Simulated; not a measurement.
# Sb4Yb4Zn2, PBE: a self-consistent calculation at fixed positions

Program: an electronic-structure code (development build), plane waves with its own PAW datasets. The cell is a crystal's, with a point defect. It was generated, and needn't be a real material.

## Input

Lengths are in Å, energies in eV and positions fractional. Keys for the starting density, mixing and convergence are left out.

```yaml
crystal:
  lattice:
    - [4.610486, -0.001629, 0.000231]
    - [2.308314, -8.689067, -0.000126]
    - [-0.000359, -0.000199, -7.157127]
  atoms:
    - { symbol: Sb, position: [0.315072, 0.393711, 0.475489] }
    - { symbol: Yb, position: [0.765634, 0.587587, 0.936728] }
    - { symbol: Yb, position: [0.527419, 0.024589, 0.779771] }
    - { symbol: Yb, position: [0.572041, 0.939531, 0.286165] }
    - { symbol: Zn, position: [0.062226, 0.806189, 0.62157] }
    - { symbol: Zn, position: [0.907965, 0.202687, 0.11985] }
    - { symbol: Sb, position: [0.067681, 0.859071, 0.98212] }
    - { symbol: Yb, position: [0.951819, 0.139975, 0.5015] }
    - { symbol: Sb, position: [0.33492, 0.348177, 0.014475] }
    - { symbol: Sb, position: [0.67542, 0.655137, 0.496521] }
kpoints:
  mp_grid: { grid: [4, 2, 3], shift: [0.5, 0.5, 0.5] }
magnetization:
  spin_polarized: false
scf:
  occupations: { method: fermi_dirac }
  lower_state_search: "off"
hamiltonian:
  pseudopotentials: { kind: paw }
  xc: pbe
basis:
  ecutwfc: 420
```

## Result

- Free energy: -87758.8932 eV per cell, -8775.8893 eV per atom (its zero depends on the PAW datasets)
- Energy extrapolated to zero smearing: -87758.7219 eV per cell
- Valence electrons: 180
- k-points at the start of the run: 12
- Spin: not polarised

Electrons near each atom are the smooth valence density's integral over a sphere (radii in Å: Sb 1.40, Yb 1.40, Zn 1.40). The spheres may overlap, only waves up to 11 Å⁻¹ are summed, and the values aren't ionic charges.

| Atom | Electrons |
|---|---|
| Sb 1 | 12.99 |
| Yb 2 | 21.97 |
| Yb 3 | 22.09 |
| Yb 4 | 22.07 |
| Zn 5 | 11.29 |
| Zn 6 | 11.18 |
| Sb 7 | 13.26 |
| Yb 8 | 22.13 |
| Sb 9 | 13.13 |
| Sb 10 | 13.12 |

Long-wave Fourier components of the smooth valence density, as its integral over the cell times exp(-iG·r), in electrons:

| h k l | d, Å | Re | Im |
|---|---|---|---|
| 0 1 0 | 8.688 | 27.9 | 1.46 |
| 0 0 1 | 7.157 | -2.57 | 6.90 |
| 0 1 1 | 5.524 | -23.5 | 4.26 |
| 0 1 -1 | 5.524 | -3.12 | 7.82 |
| 1 1 0 | 4.457 | -22.1 | -0.88 |
| 1 0 0 | 4.455 | -3.83 | 24.1 |
| 0 2 0 | 4.344 | 14.5 | -5.65 |
| 1 1 -1 | 3.784 | -5.30 | 3.43 |
| 1 1 1 | 3.783 | -17.3 | -0.74 |
| 1 0 -1 | 3.783 | -4.95 | 1.25 |
| 1 0 1 | 3.782 | -0.98 | 5.27 |
| 0 2 1 | 3.714 | 24.2 | 18.1 |
| 0 2 -1 | 3.713 | -10.7 | 2.78 |
| 1 2 0 | 3.608 | 8.49 | -5.95 |

This state isn't known to be the ground state.
